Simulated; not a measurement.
# NH7O2, HSE06: a self-consistent calculation at fixed positions

Program: an electronic-structure code (development build), plane waves with its own PAW datasets. The cell is a known structure type with other elements put in, then strained and with its atoms displaced. It was generated, and needn't be a real material.

## Input

Lengths are in Å, energies in eV and positions fractional. Keys for the starting density, mixing and convergence are left out.

```yaml
crystal:
  lattice:
    - [0.78479, 2.853445, 2.401728]
    - [2.246098, -2.976333, 2.453502]
    - [2.873328, 3.001239, -2.297147]
  atoms:
    - { symbol: "N", position: [0.466247, 0.039457, 0.933809] }
    - { symbol: H, position: [0.881256, 0.752574, 0.407136] }
    - { symbol: H, position: [0.596758, 0.734307, 0.68909] }
    - { symbol: O, position: [0.896931, 0.546262, 0.14975] }
    - { symbol: O, position: [0.057121, 0.016253, 0.476367] }
    - { symbol: H, position: [0.399649, 0.584445, 0.593922] }
    - { symbol: H, position: [0.734863, 0.599916, 0.763891] }
    - { symbol: H, position: [0.342747, 0.99773, 0.124156] }
    - { symbol: H, position: [0.269886, 0.123161, 0.860807] }
    - { symbol: H, position: [0.671771, 0.186573, 0.97087] }
kpoints:
  mp_grid: { grid: [3, 3, 3], shift: [0, 0, 0] }
magnetization:
  spin_polarized: false
scf:
  occupations: { method: fermi_dirac }
hamiltonian:
  pseudopotentials: { kind: paw }
  xc: hse06
basis:
  ecutwfc: 420
```

## Result

The hybrid ran on the mesh above. Its free energy and density were then corrected to a 5×5×4 mesh, by adding the change that a PBE run showed between the two meshes.

- Free energy: -1617.8961 eV per cell, -161.7896 eV per atom (its zero depends on the PAW datasets)
- Valence electrons: 24
- k-points at the start of the run: 14
- Spin: not polarised

Electrons near each atom are the smooth valence density's integral over a sphere (radii in Å: N 1.02, H 0.66, O 0.95). The spheres may overlap, only waves up to 11 Å⁻¹ are summed, and the values aren't ionic charges.

| Atom | Electrons |
|---|---|
| N 1 | 5.53 |
| H 2 | 0.75 |
| H 3 | 0.72 |
| O 4 | 5.44 |
| O 5 | 5.41 |
| H 6 | 0.48 |
| H 7 | 0.45 |
| H 8 | 1.06 |
| H 9 | 0.88 |
| H 10 | 0.97 |

Long-wave Fourier components of the smooth valence density, as its integral over the cell times exp(-iG·r), in electrons:

| h k l | d, Å | Re | Im |
|---|---|---|---|
| 0 0 1 | 4.188 | 1.94 | -1.86 |
| 0 1 0 | 4.113 | 4.46 | 0.91 |
| 0 1 -1 | 3.744 | -3.86 | -5.13 |
| 1 0 0 | 3.635 | 3.17 | 0.87 |
| 1 0 1 | 3.267 | -3.86 | -3.88 |
| 1 -1 1 | 2.917 | -12.3 | -2.06 |
| 1 1 0 | 2.825 | -4.18 | -4.12 |
| 1 -1 0 | 2.632 | -0.58 | -6.21 |
| 0 1 1 | 2.493 | -1.56 | 2.01 |
| 1 0 -1 | 2.413 | -5.91 | 6.36 |
| 1 1 -1 | 2.380 | -7.38 | -0.40 |
| 1 1 1 | 2.306 | -8.46 | 1.91 |
| 0 1 -2 | 2.250 | 4.20 | -7.82 |
| 0 2 -1 | 2.215 | 0.95 | 0.31 |

This state isn't known to be the ground state.
